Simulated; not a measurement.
# Sb4S4I4, PBE: a self-consistent calculation at fixed positions

Program: an electronic-structure code (development build), plane waves with its own PAW datasets. The cell is a crystal's, with a point defect. It was generated, and needn't be a real material.

## Input

Lengths are in Å, energies in eV and positions fractional. Keys for the starting density, mixing and convergence are left out.

```yaml
crystal:
  lattice:
    - [8.738449, 0.103076, -0.056641]
    - [0.048907, 4.039994, -0.023012]
    - [-0.067803, -0.058057, 10.072388]
  atoms:
    - { symbol: Sb, position: [0.120635, 0.241835, 0.132664] }
    - { symbol: Sb, position: [0.388807, 0.729887, 0.623368] }
    - { symbol: Sb, position: [0.620288, 0.25508, 0.373266] }
    - { symbol: Sb, position: [0.879002, 0.737224, 0.873985] }
    - { symbol: S, position: [0.835581, 0.254329, 0.049187] }
    - { symbol: S, position: [0.658383, 0.742255, 0.550023] }
    - { symbol: S, position: [0.338714, 0.236743, 0.451687] }
    - { symbol: I, position: [0.165316, 0.745632, 0.948085] }
    - { symbol: S, position: [0.521512, 0.244143, 0.830215] }
    - { symbol: I, position: [0.9833, 0.756786, 0.328204] }
    - { symbol: I, position: [0.016059, 0.252428, 0.676208] }
    - { symbol: I, position: [0.484373, 0.756613, 0.171162] }
kpoints:
  mp_grid: { grid: [2, 5, 2], shift: [0.5, 0.0, 0.5] }
magnetization:
  spin_polarized: false
scf:
  occupations: { method: fermi_dirac }
  lower_state_search: "off"
hamiltonian:
  pseudopotentials: { kind: paw }
  xc: pbe
basis:
  ecutwfc: 420
```

## Result

- Free energy: -59597.9322 eV per cell, -4966.4944 eV per atom (its zero depends on the PAW datasets)
- Energy extrapolated to zero smearing: -59597.9142 eV per cell
- Valence electrons: 152
- k-points at the start of the run: 10
- Spin: not polarised

Electrons near each atom are the smooth valence density's integral over a sphere (radii in Å: Sb 1.40, S 1.32, I 1.40). The spheres may overlap, only waves up to 11 Å⁻¹ are summed, and the values aren't ionic charges.

| Atom | Electrons |
|---|---|
| Sb 1 | 12.98 |
| Sb 2 | 12.88 |
| Sb 3 | 12.87 |
| Sb 4 | 12.94 |
| S 5 | 5.19 |
| S 6 | 5.26 |
| S 7 | 5.25 |
| I 8 | 15.23 |
| S 9 | 5.00 |
| I 10 | 15.06 |
| I 11 | 15.08 |
| I 12 | 15.07 |

Long-wave Fourier components of the smooth valence density, as its integral over the cell times exp(-iG·r), in electrons:

| h k l | d, Å | Re | Im |
|---|---|---|---|
| 0 0 1 | 10.071 | 4.88 | -6.08 |
| 1 0 0 | 8.736 | 14.4 | -9.05 |
| 1 0 -1 | 6.642 | 15.3 | -18.2 |
| 1 0 1 | 6.557 | 21.0 | 1.61 |
| 0 0 2 | 5.036 | -5.62 | -1.54 |
| 1 0 -2 | 4.388 | 18.0 | -16.3 |
| 2 0 0 | 4.368 | 34.4 | -6.33 |
| 1 0 2 | 4.338 | -24.2 | 5.62 |
| 0 1 0 | 4.039 | -1.31 | 17.0 |
| 2 0 -1 | 4.027 | 7.68 | 1.62 |
| 2 0 1 | 3.988 | -25.0 | -13.9 |
| 0 1 -1 | 3.763 | 2.07 | 14.5 |
| 0 1 1 | 3.734 | -0.97 | 8.88 |
| 1 1 0 | 3.700 | 6.36 | -4.98 |

This state isn't known to be the ground state.
